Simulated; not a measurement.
# Sr4Bi2, PBEsol: a self-consistent calculation at fixed positions

Program: an electronic-structure code (development build), plane waves with its own PAW datasets. The cell is strained, with displaced atoms. It was generated, and needn't be a real material.

## Input

Lengths are in Å, energies in eV and positions fractional. Keys for the starting density, mixing and convergence are left out.

```yaml
crystal:
  lattice:
    - [-0.02205, 4.888366, -0.052507]
    - [5.052335, -0.02205, 0.021788]
    - [2.476697, 2.525805, -9.088669]
  atoms:
    - { symbol: Sr, position: [0.50918, 0.023059, 0.017691] }
    - { symbol: Sr, position: [0.031898, 0.465175, 0.999862] }
    - { symbol: Sr, position: [0.279266, 0.326775, 0.348903] }
    - { symbol: Sr, position: [0.66579, 0.653038, 0.66345] }
    - { symbol: Bi, position: [0.12834, 0.125519, 0.697952] }
    - { symbol: Bi, position: [0.841053, 0.85938, 0.270983] }
kpoints:
  mp_grid: { grid: [4, 4, 2], shift: [0.0, 0.0, 0.0] }
magnetization:
  spin_polarized: false
scf:
  occupations: { method: fermi_dirac, width: 0.1398 }
  lower_state_search: "off"
hamiltonian:
  pseudopotentials: { kind: paw }
  xc: pbesol
basis:
  ecutwfc: 420
```

## Result

- Free energy: -38457.1049 eV per cell, -6409.5175 eV per atom (its zero depends on the PAW datasets)
- Energy extrapolated to zero smearing: -38457.0362 eV per cell
- Valence electrons: 70
- k-points at the start of the run: 20
- Spin: not polarised

Electrons near each atom are the smooth valence density's integral over a sphere (radii in Å: Sr 1.40, Bi 1.40). The spheres may overlap, only waves up to 11 Å⁻¹ are summed, and the values aren't ionic charges.

| Atom | Electrons |
|---|---|
| Sr 1 | 8.09 |
| Sr 2 | 8.08 |
| Sr 3 | 8.02 |
| Sr 4 | 8.00 |
| Bi 5 | 12.97 |
| Bi 6 | 12.99 |

Long-wave Fourier components of the smooth valence density, as its integral over the cell times exp(-iG·r), in electrons:

| h k l | d, Å | Re | Im |
|---|---|---|---|
| 0 0 1 | 9.072 | 1.74 | -1.21 |
| 0 1 0 | 4.878 | 8.35 | -2.26 |
| 0 1 1 | 4.856 | 6.97 | -1.51 |
| 1 0 1 | 4.744 | 5.81 | 1.52 |
| 1 0 0 | 4.695 | 9.12 | -0.42 |
| 0 0 2 | 4.536 | -11.7 | -5.00 |
| 0 1 -1 | 3.893 | -5.82 | 0.64 |
| 0 1 2 | 3.861 | -6.79 | -8.06 |
| 1 0 2 | 3.841 | -5.61 | -3.59 |
| 1 0 -1 | 3.763 | -6.99 | 0.98 |
| 1 -1 0 | 3.528 | 18.9 | 3.82 |
| 1 1 1 | 3.497 | 18.0 | 8.03 |
| 1 -1 1 | 3.312 | -16.4 | 1.50 |
| 1 1 2 | 3.273 | -19.0 | -0.47 |

This state isn't known to be the ground state.
